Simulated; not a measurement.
# B2Lu, r2SCAN: a self-consistent calculation at fixed positions

Program: an electronic-structure code (development build), plane waves with its own PAW datasets. The cell is strained, with displaced atoms. It was generated, and needn't be a real material.

## Input

Lengths are in Å, energies in eV and positions fractional. Keys for the starting density, mixing and convergence are left out.

```yaml
crystal:
  lattice:
    - [3.341731, -0.028219, -0.053176]
    - [-1.695304, 2.793722, 0.050013]
    - [-0.060747, 0.0309, 3.829824]
  atoms:
    - { symbol: B, position: [0.332204, 0.657093, 0.496908] }
    - { symbol: B, position: [0.710148, 0.310963, 0.463515] }
    - { symbol: Lu, position: [0.973451, 0.9276, 0.981153] }
kpoints:
  mp_grid: { grid: [6, 6, 5], shift: [0.0, 0.0, 0.0] }
magnetization:
  spin_polarized: false
scf:
  occupations: { method: tetrahedron }
  lower_state_search: "off"
hamiltonian:
  pseudopotentials: { kind: paw }
  xc: r2scan
basis:
  ecutwfc: 500
```

## Result

- Free energy: -15058.7997 eV per cell, -5019.5999 eV per atom (its zero depends on the PAW datasets)
- Valence electrons: 31
- k-points at the start of the run: 92
- Spin: not polarised

Electrons near each atom are the smooth valence density's integral over a sphere (radii in Å: B 1.15, Lu 1.40). The spheres may overlap, only waves up to 11 Å⁻¹ are summed, and the values aren't ionic charges.

| Atom | Electrons |
|---|---|
| B 1 | 3.01 |
| B 2 | 3.02 |
| Lu 3 | 23.11 |

Long-wave Fourier components of the smooth valence density, as the integral over the cell of the density times exp(-iG·r), in electrons:

| h k l | d, Å | Re | Im |
|---|---|---|---|
| 0 0 1 | 3.828 | 15.6 | 1.83 |
| 1 -1 0 | 2.885 | 14.4 | -4.37 |
| 1 0 0 | 2.842 | 15.4 | 2.91 |
| 0 1 0 | 2.779 | 13.6 | 7.11 |
| 1 -1 -1 | 2.344 | 14.5 | -6.18 |
| 1 0 -1 | 2.302 | 14.7 | 0.57 |
| 0 1 1 | 2.266 | 12.4 | 7.77 |
| 1 -1 1 | 2.265 | 14.8 | -2.47 |
| 1 0 1 | 2.262 | 14.2 | 3.94 |
| 0 1 -1 | 2.232 | 14.0 | 4.56 |
| 0 0 2 | 1.914 | 12.3 | 2.98 |
| 2 -1 0 | 1.670 | 10.2 | -1.32 |
| 1 -2 0 | 1.632 | 7.39 | -6.66 |
| 1 -1 -2 | 1.622 | 8.19 | -4.76 |

This state isn't known to be the ground state.
